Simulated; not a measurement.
# Ba4As4Zn2, PBE: a self-consistent calculation at fixed positions

Program: an electronic-structure code (development build), plane waves with its own PAW datasets. The cell is strained, with displaced atoms. It was generated, and needn't be a real material.

## Input

Lengths are in Å, energies in eV and positions fractional. Keys for the starting density, mixing and convergence are left out.

```yaml
crystal:
  lattice:
    - [0.032959, -0.002172, 6.514192]
    - [6.744651, -3.50914, 3.291995]
    - [6.610852, 3.312695, -3.224481]
  atoms:
    - { symbol: Ba, position: [0.303076, 0.063181, 0.657336] }
    - { symbol: Ba, position: [0.697194, 0.936107, 0.338502] }
    - { symbol: Ba, position: [0.191661, 0.669592, 0.057509] }
    - { symbol: Ba, position: [0.795938, 0.330408, 0.951554] }
    - { symbol: As, position: [0.286037, 0.820216, 0.401712] }
    - { symbol: As, position: [0.708528, 0.18949, 0.595751] }
    - { symbol: As, position: [0.188936, 0.41933, 0.80793] }
    - { symbol: As, position: [0.802037, 0.588579, 0.195109] }
    - { symbol: Zn, position: [0.245701, 0.492368, 0.497422] }
    - { symbol: Zn, position: [0.737735, 0.510763, 0.499208] }
kpoints:
  mp_grid: { grid: [4, 3, 3], shift: [0.5, 0.5, 0.5] }
magnetization:
  spin_polarized: false
scf:
  occupations: { method: fermi_dirac }
  lower_state_search: "off"
hamiltonian:
  pseudopotentials: { kind: paw }
  xc: pbe
basis:
  ecutwfc: 420
```

## Result

- Free energy: -49870.3377 eV per cell, -4987.0338 eV per atom (its zero depends on the PAW datasets)
- Energy extrapolated to zero smearing: -49870.3350 eV per cell
- Valence electrons: 124
- k-points at the start of the run: 18
- Spin: not polarised

Electrons near each atom are the smooth valence density's integral over a sphere (radii in Å: Ba 1.40, As 1.40, Zn 1.40). The spheres may overlap, only waves up to 11 Å⁻¹ are summed, and the values aren't ionic charges.

| Atom | Electrons |
|---|---|
| Ba 1 | 7.38 |
| Ba 2 | 7.39 |
| Ba 3 | 7.40 |
| Ba 4 | 7.39 |
| As 5 | 14.11 |
| As 6 | 14.11 |
| As 7 | 14.12 |
| As 8 | 14.15 |
| Zn 9 | 11.36 |
| Zn 10 | 11.36 |

Long-wave Fourier components of the smooth valence density, as the integral over the cell of the density times exp(-iG·r), in electrons:

| h k l | d, Å | Re | Im |
|---|---|---|---|
| 0 1 1 | 6.675 | 27.1 | -0.26 |
| 0 1 0 | 6.146 | -27.8 | 0.50 |
| 0 0 1 | 6.000 | -28.5 | -1.00 |
| 1 1 0 | 5.878 | -0.14 | -0.01 |
| 1 0 -1 | 5.831 | 0.43 | 0.15 |
| 1 1 -1 | 4.711 | 2.64 | 0.65 |
| 1 0 0 | 4.709 | 2.14 | 0.26 |
| 1 2 0 | 3.900 | 26.7 | -1.77 |
| 1 -1 -1 | 3.872 | 24.0 | 1.67 |
| 1 1 1 | 3.824 | -24.3 | 0.52 |
| 1 0 -2 | 3.800 | -26.2 | -0.48 |
| 0 2 1 | 3.778 | -16.2 | 0.10 |
| 1 2 1 | 3.692 | -0.72 | -0.01 |
| 0 1 2 | 3.677 | -17.8 | -1.25 |

This state isn't known to be the ground state.
